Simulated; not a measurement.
# CsCd4Sb3, a composed functional: a self-consistent calculation at fixed positions

Program: an electronic-structure code (development build), plane waves with its own PAW datasets. The cell is a known structure type with other elements put in, then strained and with its atoms displaced. It was generated, and needn't be a real material.

## Input

Lengths are in Å, energies in eV and positions fractional. Keys for the starting density, mixing and convergence are left out.

```yaml
crystal:
  lattice:
    - [4.873405, -0.042044, 0.056155]
    - [-0.042044, 4.748522, -0.014568]
    - [0.13464, -0.034928, 11.097141]
  atoms:
    - { symbol: Cs, position: [0.938663, 0.952343, 0.506916] }
    - { symbol: Cd, position: [0.057623, 0.488886, 0.164679] }
    - { symbol: Cd, position: [0.534429, 0.941664, 0.203809] }
    - { symbol: Cd, position: [0.061401, 0.564907, 0.832068] }
    - { symbol: Cd, position: [0.482954, 0.961526, 0.787103] }
    - { symbol: Sb, position: [0.496124, 0.543018, 0.33255] }
    - { symbol: Sb, position: [0.493924, 0.49006, 0.688789] }
    - { symbol: Sb, position: [0.036835, 0.066205, 0.001464] }
kpoints:
  mp_grid: { grid: [4, 4, 2], shift: [0.0, 0.0, 0.5] }
magnetization:
  spin_polarized: false
scf:
  occupations: { method: fermi_dirac, width: 0.0287 }
  lower_state_search: "off"
hamiltonian:
  pseudopotentials: { kind: paw }
  xc: { exchange: { b88: 0.88, rpw86: 0.12 }, correlation: pbe }
basis:
  ecutwfc: 420
```

## Result

- Free energy: -58329.7475 eV per cell, -7291.2184 eV per atom (its zero depends on the PAW datasets)
- Energy extrapolated to zero smearing: -58329.7468 eV per cell
- Valence electrons: 134
- k-points at the start of the run: 16
- Spin: not polarised

Electrons near each atom are the smooth valence density's integral over a sphere (radii in Å: Cs 1.40, Cd 1.40, Sb 1.40). The spheres may overlap, only waves up to 11 Å⁻¹ are summed, and the values aren't ionic charges.

| Atom | Electrons |
|---|---|
| Cs 1 | 6.70 |
| Cd 2 | 18.68 |
| Cd 3 | 18.82 |
| Cd 4 | 18.75 |
| Cd 5 | 18.86 |
| Sb 6 | 13.28 |
| Sb 7 | 13.31 |
| Sb 8 | 13.11 |

Long-wave Fourier components of the smooth valence density, as its integral over the cell times exp(-iG·r), in electrons:

| h k l | d, Å | Re | Im |
|---|---|---|---|
| 0 0 1 | 11.095 | 23.1 | 1.52 |
| 0 0 2 | 5.547 | -44.2 | -0.74 |
| 1 0 0 | 4.872 | -9.04 | -11.9 |
| 0 1 0 | 4.748 | -7.46 | 14.8 |
| 1 0 1 | 4.500 | 29.0 | -10.8 |
| 1 0 -1 | 4.423 | 17.9 | -8.62 |
| 0 1 -1 | 4.374 | 9.28 | -3.16 |
| 0 1 1 | 4.356 | 6.13 | -1.38 |
| 1 0 2 | 3.704 | 41.3 | 2.54 |
| 0 0 3 | 3.698 | -25.5 | -6.53 |
| 1 0 -2 | 3.619 | 35.3 | 5.07 |
| 0 1 -2 | 3.618 | 22.6 | -12.4 |
| 0 1 2 | 3.597 | 7.69 | -15.8 |
| 1 -1 0 | 3.430 | -21.5 | 20.6 |

This state isn't known to be the ground state.
